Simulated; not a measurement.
# Au2Nd, PBEsol: a self-consistent calculation at fixed positions

Program: an electronic-structure code (development build), plane waves with its own PAW datasets. The cell is a known structure type with other elements put in, at an estimated volume. It was generated, and needn't be a real material.

## Input

Lengths are in Å, energies in eV and positions fractional. Keys for the starting density, mixing and convergence are left out.

```yaml
crystal:
  lattice:
    - [0.0, 3.74795705, 0.0]
    - [3.74795705, 0.0, 0.0]
    - [1.87397903, 1.87397903, -4.55626016]
  atoms:
    - { symbol: Au, position: [0.333, 0.333, 0.334] }
    - { symbol: Au, position: [0.667, 0.667, 0.666] }
    - { symbol: Nd, position: [0.0, 0.0, 0.0], spin: 3, spin_axis: [1.0, 0.0, 0.0] }
kpoints:
  mp_grid: { grid: [5, 5, 4], shift: [0.0, 0.0, 0.5] }
magnetization:
  noncollinear: true
  spin_orbit: false
  spin_spiral: { q: [-0.088, -0.228, -0.441] }
scf:
  occupations: { method: fermi_dirac, width: 0.0464 }
hamiltonian:
  pseudopotentials: { kind: paw }
  xc: pbesol
basis:
  ecutwfc: 420
```

## Result

- Free energy: -33251.8199 eV per cell, -11083.9400 eV per atom (its zero depends on the PAW datasets)
- Energy extrapolated to zero smearing: -33251.8067 eV per cell
- Valence electrons: 52
- k-points at the start of the run: 50
- Spin: spinor wavefunctions

Electrons near each atom are the smooth valence density's integral over a sphere (radii in Å: Au 1.40, Nd 1.40). The spheres may overlap, only waves up to 11 Å⁻¹ are summed, and the values aren't ionic charges. The spin moments are the program's own, under a smooth weight round each atom that overlaps its neighbours', so an atom can show some of a neighbour's spin and they needn't add up to the total. Each is in the spiral's frame at its atom.

| Atom | Electrons | Spin moment (x, y, z), μB |
|---|---|---|
| Au 1 | 17.88 | 0.00, 0.00, 0.00 |
| Au 2 | 17.88 | 0.00, 0.00, 0.00 |
| Nd 3 | 11.63 | 2.99, 0.00, 0.00 |

Long-wave Fourier components of the smooth valence density, as the integral over the cell of the density times exp(-iG·r), in electrons:

| h k l | d, Å | Re | Im |
|---|---|---|---|
| 0 0 1 | 4.556 | -5.65 | 0.00 |
| 0 1 0 | 3.466 | -5.37 | 0.00 |
| 0 1 1 | 3.466 | -5.37 | 0.00 |
| 1 0 0 | 3.466 | -5.37 | 0.00 |
| 1 0 1 | 3.466 | -5.37 | 0.00 |
| 1 -1 0 | 2.650 | 26.2 | 0.00 |
| 1 1 1 | 2.650 | 26.2 | 0.00 |
| 0 1 -1 | 2.360 | 22.5 | 0.00 |
| 1 0 -1 | 2.360 | 22.5 | 0.00 |
| 0 1 2 | 2.360 | 22.5 | 0.00 |
| 1 0 2 | 2.360 | 22.5 | 0.00 |
| 1 -1 1 | 2.291 | -4.31 | 0.00 |
| 1 -1 -1 | 2.291 | -4.31 | 0.00 |
| 1 1 0 | 2.291 | -4.31 | 0.00 |

This state isn't known to be the ground state. An open f shell has many self-consistent states, and a run often ends in a higher one.
